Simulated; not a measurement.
# Ba4Ge2Ga2N2, LDA with spin-orbit coupling: a self-consistent calculation at fixed positions

Program: an electronic-structure code (development build), plane waves with its own PAW datasets. The cell is strained, with displaced atoms. It was generated, and needn't be a real material.

## Input

Lengths are in Å, energies in eV and positions fractional. Keys for the starting density, mixing and convergence are left out.

```yaml
crystal:
  lattice:
    - [7.365889, -0.003814, -0.027363]
    - [-0.002215, 4.293817, -0.057039]
    - [-3.094191, -0.117823, 8.888335]
  atoms:
    - { symbol: Ba, position: [0.789867, 0.260913, 0.038799] }
    - { symbol: Ba, position: [0.216869, 0.766291, 0.980543] }
    - { symbol: Ba, position: [0.820218, 0.214991, 0.62789] }
    - { symbol: Ba, position: [0.185592, 0.765656, 0.374275] }
    - { symbol: Ge, position: [0.328654, 0.250723, 0.711091] }
    - { symbol: Ge, position: [0.633151, 0.773732, 0.289859] }
    - { symbol: Ga, position: [0.486698, 0.23847, 0.259079] }
    - { symbol: Ga, position: [0.533435, 0.762479, 0.747226] }
    - { symbol: "N", position: [0.182926, 0.25973, 0.172581] }
    - { symbol: "N", position: [0.823289, 0.754953, 0.837278] }
kpoints:
  mp_grid: { grid: [3, 4, 2], shift: [0.5, 0.5, 0.0] }
magnetization:
  noncollinear: true
  spin_orbit: true
scf:
  occupations: { method: fermi_dirac }
hamiltonian:
  pseudopotentials: { kind: paw_fr }
  xc: lda
basis:
  ecutwfc: 420
```

## Result

- Free energy: -39735.9779 eV per cell, -3973.5978 eV per atom (its zero depends on the PAW datasets)
- Energy extrapolated to zero smearing: -39735.9573 eV per cell
- Valence electrons: 104
- k-points at the start of the run: 12
- Spin: spinor wavefunctions, with every site's spin moment under 0.01 μB

Electrons near each atom are the smooth valence density's integral over a sphere (radii in Å: Ba 1.40, Ge 1.40, Ga 1.40, N 1.02). The spheres may overlap, only waves up to 11 Å⁻¹ are summed, and the values aren't ionic charges.

| Atom | Electrons |
|---|---|
| Ba 1 | 7.37 |
| Ba 2 | 7.39 |
| Ba 3 | 7.35 |
| Ba 4 | 7.36 |
| Ge 5 | 12.86 |
| Ge 6 | 13.05 |
| Ga 7 | 12.26 |
| Ga 8 | 12.16 |
| N 9 | 4.61 |
| N 10 | 4.61 |

Long-wave Fourier components of the smooth valence density, as its integral over the cell times exp(-iG·r), in electrons:

| h k l | d, Å | Re | Im |
|---|---|---|---|
| 0 0 1 | 8.874 | 2.29 | -1.05 |
| 1 0 0 | 6.947 | -24.4 | -0.62 |
| 1 0 -1 | 6.647 | 3.64 | -2.16 |
| 1 0 1 | 4.757 | 8.01 | 2.90 |
| 1 0 -2 | 4.475 | 34.5 | 2.20 |
| 0 0 2 | 4.437 | -35.9 | -0.05 |
| 0 1 0 | 4.293 | 5.14 | -0.03 |
| 0 1 -1 | 3.905 | -0.58 | 1.26 |
| 0 1 1 | 3.824 | -2.40 | -0.13 |
| 2 0 -1 | 3.676 | 17.8 | 5.33 |
| 1 -1 0 | 3.668 | 8.16 | 3.43 |
| 1 1 0 | 3.636 | -12.2 | -0.59 |
| 1 1 -1 | 3.624 | -3.30 | 0.74 |
| 1 -1 -1 | 3.589 | 3.01 | -5.94 |

This state isn't known to be the ground state.
